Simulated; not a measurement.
# Bi2O4Br2Sr2, a composed functional: a self-consistent calculation at fixed positions

Program: an electronic-structure code (development build), plane waves with its own PAW datasets. The cell is strained, with displaced atoms. It was generated, and needn't be a real material.

## Input

Lengths are in Å, energies in eV and positions fractional. Keys for the starting density, mixing and convergence are left out.

```yaml
crystal:
  lattice:
    - [5.923065, 0.000408, 0.005364]
    - [2.961078, -6.593546, 0.006508]
    - [-0.005251, 0.003369, -5.802801]
  atoms:
    - { symbol: Bi, position: [0.046422, 0.853634, 0.688838] }
    - { symbol: Bi, position: [0.936225, 0.163217, 0.202185] }
    - { symbol: O, position: [0.168508, 0.053804, 0.998478] }
    - { symbol: O, position: [0.796373, 0.996149, 0.521293] }
    - { symbol: O, position: [0.76707, 0.008109, 0.984395] }
    - { symbol: O, position: [0.279703, 0.021638, 0.481301] }
    - { symbol: Br, position: [0.739958, 0.503758, 0.73332] }
    - { symbol: Br, position: [0.269637, 0.488274, 0.264218] }
    - { symbol: Sr, position: [0.428288, 0.183113, 0.710627] }
    - { symbol: Sr, position: [0.641478, 0.816669, 0.271987] }
kpoints:
  mp_grid: { grid: [4, 3, 3], shift: [0.5, 0.0, 0.5] }
magnetization:
  spin_polarized: false
scf:
  occupations: { method: fermi_dirac, width: 0.0866 }
  lower_state_search: "off"
hamiltonian:
  pseudopotentials: { kind: paw }
  xc: { exchange: slater, correlation: pbe }
basis:
  ecutwfc: 420
```

## Result

- Free energy: -38280.2688 eV per cell, -3828.0269 eV per atom (its zero depends on the PAW datasets)
- Energy extrapolated to zero smearing: -38280.2688 eV per cell
- Valence electrons: 88
- k-points at the start of the run: 18
- Spin: not polarised

Electrons near each atom are the smooth valence density's integral over a sphere (radii in Å: Bi 1.40, O 0.95, Br 1.40, Sr 1.40). The spheres may overlap, only waves up to 11 Å⁻¹ are summed, and the values aren't ionic charges.

| Atom | Electrons |
|---|---|
| Bi 1 | 13.40 |
| Bi 2 | 13.39 |
| O 3 | 5.81 |
| O 4 | 5.93 |
| O 5 | 5.59 |
| O 6 | 5.56 |
| Br 7 | 5.97 |
| Br 8 | 5.98 |
| Sr 9 | 8.21 |
| Sr 10 | 8.09 |

Long-wave Fourier components of the smooth valence density, as the integral over the cell of the density times exp(-iG·r), in electrons:

| h k l | d, Å | Re | Im |
|---|---|---|---|
| 0 1 0 | 6.594 | 31.7 | -3.96 |
| 0 0 1 | 5.803 | -4.94 | 0.23 |
| 1 0 0 | 5.403 | 13.5 | 4.21 |
| 1 1 0 | 5.403 | 8.24 | 2.91 |
| 0 1 -1 | 4.359 | 4.25 | -7.82 |
| 0 1 1 | 4.354 | -6.35 | -5.20 |
| 1 1 -1 | 3.958 | 12.8 | -5.97 |
| 1 0 -1 | 3.957 | 0.12 | 3.76 |
| 1 0 1 | 3.952 | 7.25 | 2.10 |
| 1 1 1 | 3.950 | -6.23 | -3.03 |
| 1 -1 0 | 3.530 | 13.1 | 1.22 |
| 1 2 0 | 3.530 | -0.82 | 0.23 |
| 0 2 0 | 3.297 | 11.1 | -3.58 |
| 1 2 -1 | 3.018 | 31.7 | -9.23 |

This state isn't known to be the ground state.
